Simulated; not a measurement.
# Ge2Au2La2, a composed functional: a self-consistent calculation at fixed positions

Program: an electronic-structure code (development build), plane waves with its own PAW datasets. The cell is a known structure type with other elements put in, at an estimated volume, with no exact symmetry. It was generated, and needn't be a real material.

## Input

Lengths are in Å, energies in eV and positions fractional. Keys for the starting density, mixing and convergence are left out.

```yaml
crystal:
  lattice:
    - [2.2620564, 3.92283103, -0.05586245]
    - [-2.21212714, 3.89400392, -0.00285061]
    - [-0.09183159, -0.05872007, 7.71012737]
  atoms:
    - { symbol: Ge, position: [0.289381, 0.320851, 0.46291] }
    - { symbol: Ge, position: [0.721499, 0.598529, 0.981598] }
    - { symbol: Au, position: [0.343314, 0.325098, 0.01837] }
    - { symbol: Au, position: [0.734013, 0.629539, 0.509303] }
    - { symbol: La, position: [0.977923, 0.021266, 0.261559] }
    - { symbol: La, position: [0.044868, 0.003182, 0.744208] }
kpoints:
  mp_grid: { grid: [5, 5, 3], shift: [0.0, 0.0, 0.5] }
magnetization:
  spin_polarized: false
scf:
  occupations: { method: fermi_dirac }
  lower_state_search: "off"
hamiltonian:
  pseudopotentials: { kind: paw }
  xc: { exchange: r2scan, correlation: pbe }
basis:
  ecutwfc: 500
```

## Result

- Free energy: -47460.1889 eV per cell, -7910.0315 eV per atom (its zero depends on the PAW datasets)
- Energy extrapolated to zero smearing: -47460.1735 eV per cell
- Valence electrons: 88
- k-points at the start of the run: 38
- Spin: not polarised

Electrons near each atom are the smooth valence density's integral over a sphere (radii in Å: Ge 1.40, Au 1.40, La 1.40). The spheres may overlap, only waves up to 11 Å⁻¹ are summed, and the values aren't ionic charges.

| Atom | Electrons |
|---|---|
| Ge 1 | 13.47 |
| Ge 2 | 13.20 |
| Au 3 | 18.04 |
| Au 4 | 18.17 |
| La 5 | 8.29 |
| La 6 | 8.21 |

Long-wave Fourier components of the smooth valence density, as the integral over the cell of the density times exp(-iG·r), in electrons:

| h k l | d, Å | Re | Im |
|---|---|---|---|
| 0 0 1 | 7.708 | -0.79 | -2.51 |
| 1 1 0 | 3.908 | -18.3 | -3.04 |
| 1 0 0 | 3.903 | -2.76 | 1.65 |
| 0 1 0 | 3.861 | -18.6 | -6.80 |
| 0 0 2 | 3.854 | 36.8 | 3.10 |
| 1 0 -1 | 3.522 | -2.30 | -4.80 |
| 1 1 -1 | 3.507 | -1.08 | 4.04 |
| 0 1 1 | 3.470 | -6.99 | -5.58 |
| 1 1 1 | 3.465 | 11.2 | 6.73 |
| 1 0 1 | 3.444 | -9.37 | -2.69 |
| 0 1 -1 | 3.434 | 3.84 | -5.95 |
| 1 0 -2 | 2.782 | -18.3 | 2.92 |
| 1 1 -2 | 2.765 | -29.4 | 1.02 |
| 0 1 2 | 2.746 | -28.2 | -4.63 |

This state isn't known to be the ground state.
